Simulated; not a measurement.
# Si4Gd4, PBE: a self-consistent calculation at fixed positions

Program: an electronic-structure code (development build), plane waves with its own PAW datasets. The cell is a known structure type with other elements put in, then strained and with its atoms displaced. It was generated, and needn't be a real material.

## Input

Lengths are in Å, energies in eV and positions fractional. Keys for the starting density, mixing and convergence are left out.

```yaml
crystal:
  lattice:
    - [8.392288, 0.021528, -0.004084]
    - [0.01044, 4.075388, -0.001551]
    - [-0.002948, -0.00231, 6.070901]
  atoms:
    - { symbol: Si, position: [0.053068, 0.289542, 0.591216] }
    - { symbol: Si, position: [0.483806, 0.735896, 0.093707] }
    - { symbol: Si, position: [0.548387, 0.242613, 0.86943] }
    - { symbol: Si, position: [0.998444, 0.728871, 0.462845] }
    - { symbol: Gd, position: [0.200463, 0.310315, 0.147216] }
    - { symbol: Gd, position: [0.301917, 0.758824, 0.71254] }
    - { symbol: Gd, position: [0.667293, 0.282798, 0.365055] }
    - { symbol: Gd, position: [0.817056, 0.776734, 0.881467] }
kpoints:
  mp_grid: { grid: [2, 5, 3], shift: [0.0, 0.5, 0.5] }
magnetization:
  spin_polarized: false
scf:
  occupations: { method: fermi_dirac }
  lower_state_search: "off"
hamiltonian:
  pseudopotentials: { kind: paw }
  xc: pbe
basis:
  ecutwfc: 420
```

## Result

- Free energy: -39847.3102 eV per cell, -4980.9138 eV per atom (its zero depends on the PAW datasets)
- Energy extrapolated to zero smearing: -39845.6077 eV per cell
- Valence electrons: 88
- k-points at the start of the run: 16
- Spin: not polarised

Electrons near each atom are the smooth valence density's integral over a sphere (radii in Å: Si 1.40, Gd 1.40). The spheres may overlap, only waves up to 11 Å⁻¹ are summed, and the values aren't ionic charges.

| Atom | Electrons |
|---|---|
| Si 1 | 3.66 |
| Si 2 | 3.40 |
| Si 3 | 3.32 |
| Si 4 | 3.65 |
| Gd 5 | 15.83 |
| Gd 6 | 15.92 |
| Gd 7 | 15.79 |
| Gd 8 | 15.82 |

Long-wave Fourier components of the smooth valence density, as its integral over the cell times exp(-iG·r), in electrons:

| h k l | d, Å | Re | Im |
|---|---|---|---|
| 1 0 0 | 8.392 | -1.72 | -2.40 |
| 0 0 1 | 6.071 | 5.90 | 3.09 |
| 1 0 -1 | 4.921 | 1.71 | -4.32 |
| 1 0 1 | 4.917 | 6.77 | -0.97 |
| 2 0 0 | 4.196 | -29.1 | -3.35 |
| 0 1 0 | 4.075 | -5.53 | 1.13 |
| 1 1 0 | 3.673 | 0.13 | 7.12 |
| 1 -1 0 | 3.659 | -0.38 | 0.03 |
| 2 0 -1 | 3.453 | 18.8 | 9.77 |
| 2 0 1 | 3.450 | -30.5 | 5.92 |
| 0 1 -1 | 3.385 | 33.6 | -0.40 |
| 0 1 1 | 3.382 | -32.1 | 13.9 |
| 1 1 -1 | 3.144 | -23.4 | -1.30 |
| 1 1 1 | 3.141 | -19.0 | 7.39 |

This state isn't known to be the ground state.
